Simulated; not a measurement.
# O8Cl2Bi4Dy2, PBE +U: a self-consistent calculation at fixed positions

Program: an electronic-structure code (development build), plane waves with its own PAW datasets. The cell is strained, with displaced atoms. It was generated, and needn't be a real material.

## Input

Lengths are in Å, energies in eV and positions fractional. Keys for the starting density, mixing and convergence are left out.

```yaml
crystal:
  lattice:
    - [7.581582, -0.009947, -0.022778]
    - [-0.004974, 3.818383, 0.007665]
    - [3.764521, 0.012707, 8.736417]
  atoms:
    - { symbol: O, position: [0.329606, 0.967835, 0.842398] }
    - { symbol: O, position: [0.81371, 0.988067, 0.849097] }
    - { symbol: O, position: [0.07097, 0.515234, 0.848142] }
    - { symbol: O, position: [0.595514, 0.498493, 0.841049] }
    - { symbol: O, position: [0.1707, 0.994881, 0.144273] }
    - { symbol: O, position: [0.674222, 0.003872, 0.150068] }
    - { symbol: O, position: [0.429599, 0.497958, 0.163385] }
    - { symbol: O, position: [0.920447, 0.499523, 0.149331] }
    - { symbol: Cl, position: [0.246082, 0.004523, 0.508008] }
    - { symbol: Cl, position: [0.761289, 0.018306, 0.494717] }
    - { symbol: Bi, position: [0.376783, 0.467207, 0.722695] }
    - { symbol: Bi, position: [0.882848, 0.516875, 0.721279] }
    - { symbol: Bi, position: [0.118108, 0.508079, 0.268357] }
    - { symbol: Bi, position: [0.614443, 0.502141, 0.276745] }
    - { symbol: Dy, position: [0.989766, 0.979777, 0.010957], spin: 5.0 }
    - { symbol: Dy, position: [0.503104, 0.004804, 0.998171], spin: -5.0 }
kpoints:
  mp_grid: { grid: [3, 5, 2], shift: [0.0, 0.5, 0.5] }
magnetization:
  spin_polarized: true
scf:
  occupations: { method: fermi_dirac }
hamiltonian:
  pseudopotentials: { kind: paw }
  xc: pbe
  hubbard:
    sites: [{ species: Dy, l: f, u_eff: 2.88 }]
    projectors: all-electron-ortho-atomic
basis:
  ecutwfc: 420
```

## Result

- Free energy: -77504.8475 eV per cell, -4844.0530 eV per atom (its zero depends on the PAW datasets)
- Energy extrapolated to zero smearing: -77504.8475 eV per cell
- Valence electrons: 162
- k-points at the start of the run: 15
- Spin: collinear
- Total spin moment of the cell: about 0.0 μB

Electrons near each atom are the smooth valence density's integral over a sphere (radii in Å: O 0.95, Cl 1.28, Bi 1.40, Dy 1.40). The spheres may overlap, only waves up to 11 Å⁻¹ are summed, and the values aren't ionic charges. The spin moments are the program's own, from other spheres that don't overlap.

| Atom | Electrons | Spin moment, μB |
|---|---|---|
| O 1 | 5.73 | 0.00 |
| O 2 | 5.76 | 0.00 |
| O 3 | 5.74 | 0.00 |
| O 4 | 5.77 | 0.00 |
| O 5 | 5.77 | 0.00 |
| O 6 | 5.77 | 0.00 |
| O 7 | 5.78 | 0.00 |
| O 8 | 5.79 | 0.01 |
| Cl 9 | 6.20 | 0.00 |
| Cl 10 | 6.20 | 0.00 |
| Bi 11 | 12.80 | 0.00 |
| Bi 12 | 12.95 | 0.00 |
| Bi 13 | 12.82 | 0.00 |
| Bi 14 | 12.91 | 0.00 |
| Dy 15 | 18.03 | 4.87 |
| Dy 16 | 17.94 | -4.87 |

Long-wave Fourier components of the smooth valence density, as its integral over the cell times exp(-iG·r), in electrons:

| h k l | d, Å | Re | Im |
|---|---|---|---|
| 0 0 1 | 8.748 | 42.2 | -0.75 |
| 1 0 0 | 6.972 | 0.61 | 2.33 |
| 1 0 1 | 6.941 | 0.56 | 1.10 |
| 1 0 -1 | 4.636 | 0.28 | 2.59 |
| 1 0 2 | 4.609 | -0.36 | -2.03 |
| 0 0 2 | 4.374 | -13.8 | -3.51 |
| 0 1 0 | 3.818 | -0.13 | 2.20 |
| 2 0 1 | 3.791 | -0.13 | -3.92 |
| 0 1 1 | 3.505 | 25.6 | 2.85 |
| 0 1 -1 | 3.494 | 25.5 | 3.23 |
| 2 0 0 | 3.486 | 21.5 | 0.76 |
| 2 0 2 | 3.471 | 27.5 | -0.90 |
| 1 -1 0 | 3.355 | -0.06 | -3.77 |
| 1 -1 1 | 3.347 | 0.67 | -1.67 |

This state isn't known to be the ground state. An open f shell has many self-consistent states, and a run often ends in a higher one.
